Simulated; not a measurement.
# YB2, a composed functional: a self-consistent calculation at fixed positions

Program: an electronic-structure code (development build), plane waves with its own PAW datasets. The cell is strained, with displaced atoms. It was generated, and needn't be a real material.

## Input

Lengths are in Å, energies in eV and positions fractional. Keys for the starting density, mixing and convergence are left out.

```yaml
crystal:
  lattice:
    - [1.663626, 2.854789, -0.025788]
    - [-1.723506, 2.889361, 0.020941]
    - [-0.054399, -0.003258, 3.796477]
  atoms:
    - { symbol: "Y", position: [0.01243, 0.972032, 0.988104] }
    - { symbol: B, position: [0.311198, 0.344362, 0.500573] }
    - { symbol: B, position: [0.65227, 0.665836, 0.518763] }
kpoints:
  mp_grid: { grid: [6, 6, 5], shift: [0.5, 0.5, 0.5] }
magnetization:
  spin_polarized: false
scf:
  occupations: { method: gaussian, width: 0.2991 }
  lower_state_search: "off"
hamiltonian:
  pseudopotentials: { kind: paw }
  xc:
    exchange: { pbe: { weight: 1.0, kappa: 0.901, mu: 0.213 } }
    correlation: lyp
basis:
  ecutwfc: 420
```

## Result

- Free energy: -4157.6944 eV per cell, -1385.8981 eV per atom (its zero depends on the PAW datasets)
- Energy extrapolated to zero smearing: -4157.6728 eV per cell
- Valence electrons: 17
- k-points at the start of the run: 90
- Spin: not polarised

Electrons near each atom are the smooth valence density's integral over a sphere (radii in Å: Y 1.40, B 1.15). The spheres may overlap, only waves up to 11 Å⁻¹ are summed, and the values aren't ionic charges.

| Atom | Electrons |
|---|---|
| Y 1 | 9.13 |
| B 2 | 2.93 |
| B 3 | 2.94 |

Long-wave Fourier components of the smooth valence density, as its integral over the cell times exp(-iG·r), in electrons:

| h k l | d, Å | Re | Im |
|---|---|---|---|
| 0 0 1 | 3.795 | 2.91 | 0.76 |
| 0 1 0 | 2.943 | 3.57 | 0.96 |
| 1 0 0 | 2.890 | 3.73 | -0.55 |
| 1 1 0 | 2.872 | 3.67 | 0.38 |
| 0 1 1 | 2.353 | 4.55 | 0.85 |
| 1 0 -1 | 2.328 | 4.62 | -0.39 |
| 0 1 -1 | 2.300 | 4.64 | 0.40 |
| 1 1 -1 | 2.292 | 4.36 | 0.20 |
| 1 1 1 | 2.288 | 4.49 | 0.63 |
| 1 0 1 | 2.272 | 4.28 | 0.02 |
| 0 0 2 | 1.898 | 3.15 | 0.27 |
| 1 -1 0 | 1.693 | 2.14 | -0.41 |
| 1 2 0 | 1.681 | 2.08 | 0.51 |
| 2 1 0 | 1.652 | 1.96 | 0.08 |

This state isn't known to be the ground state.
